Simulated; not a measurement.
# SBi4, r2SCAN: a self-consistent calculation at fixed positions

Program: an electronic-structure code (development build), plane waves with its own PAW datasets. The cell is a crystal's, with a point defect. It was generated, and needn't be a real material.

## Input

Lengths are in Å, energies in eV and positions fractional. Keys for the starting density, mixing and convergence are left out.

```yaml
crystal:
  lattice:
    - [6.149637, 0.079324, -0.00499]
    - [-3.006121, 5.601038, 0.037934]
    - [-0.006519, 0.053457, 8.251999]
  atoms:
    - { symbol: S, position: [0.751561, 0.371205, 0.703028] }
    - { symbol: Bi, position: [0.051254, 0.068465, 0.019301] }
    - { symbol: Bi, position: [0.989873, 0.988482, 0.545531] }
    - { symbol: Bi, position: [0.657677, 0.392043, 0.251848] }
    - { symbol: Bi, position: [0.30901, 0.756079, 0.809353] }
kpoints:
  mp_grid: { grid: [4, 3, 2], shift: [0.5, 0.0, 0.5] }
magnetization:
  spin_polarized: false
scf:
  occupations: { method: fermi_dirac }
  lower_state_search: "off"
hamiltonian:
  pseudopotentials: { kind: paw }
  xc: r2scan
basis:
  ecutwfc: 500
```

## Result

- Free energy: -50543.8670 eV per cell, -10108.7734 eV per atom (its zero depends on the PAW datasets)
- Energy extrapolated to zero smearing: -50543.7670 eV per cell
- Valence electrons: 66
- k-points at the start of the run: 12
- Spin: not polarised

Electrons near each atom are the smooth valence density's integral over a sphere (radii in Å: S 1.32, Bi 1.40). The spheres may overlap, only waves up to 11 Å⁻¹ are summed, and the values aren't ionic charges.

| Atom | Electrons |
|---|---|
| S 1 | 4.89 |
| Bi 2 | 12.57 |
| Bi 3 | 12.51 |
| Bi 4 | 12.54 |
| Bi 5 | 12.53 |

Long-wave Fourier components of the smooth valence density, as its integral over the cell times exp(-iG·r), in electrons:

| h k l | d, Å | Re | Im |
|---|---|---|---|
| 0 0 1 | 8.252 | 3.64 | 6.46 |
| 0 1 0 | 5.639 | 10.7 | -3.18 |
| 1 0 0 | 5.456 | 12.3 | 0.57 |
| 1 -1 0 | 5.342 | 7.79 | -10.1 |
| 0 1 1 | 4.684 | -14.4 | 7.69 |
| 0 1 -1 | 4.628 | 15.5 | -8.34 |
| 1 0 1 | 4.561 | 12.4 | -4.97 |
| 1 0 -1 | 4.542 | -15.3 | -13.3 |
| 1 -1 -1 | 4.500 | 8.57 | 13.1 |
| 1 -1 1 | 4.469 | -13.4 | -6.23 |
| 0 0 2 | 4.126 | -2.48 | -3.07 |
| 0 1 2 | 3.350 | 15.7 | -7.49 |
| 0 1 -2 | 3.310 | 30.5 | 3.29 |
| 1 0 2 | 3.298 | 28.6 | -14.8 |

This state isn't known to be the ground state.
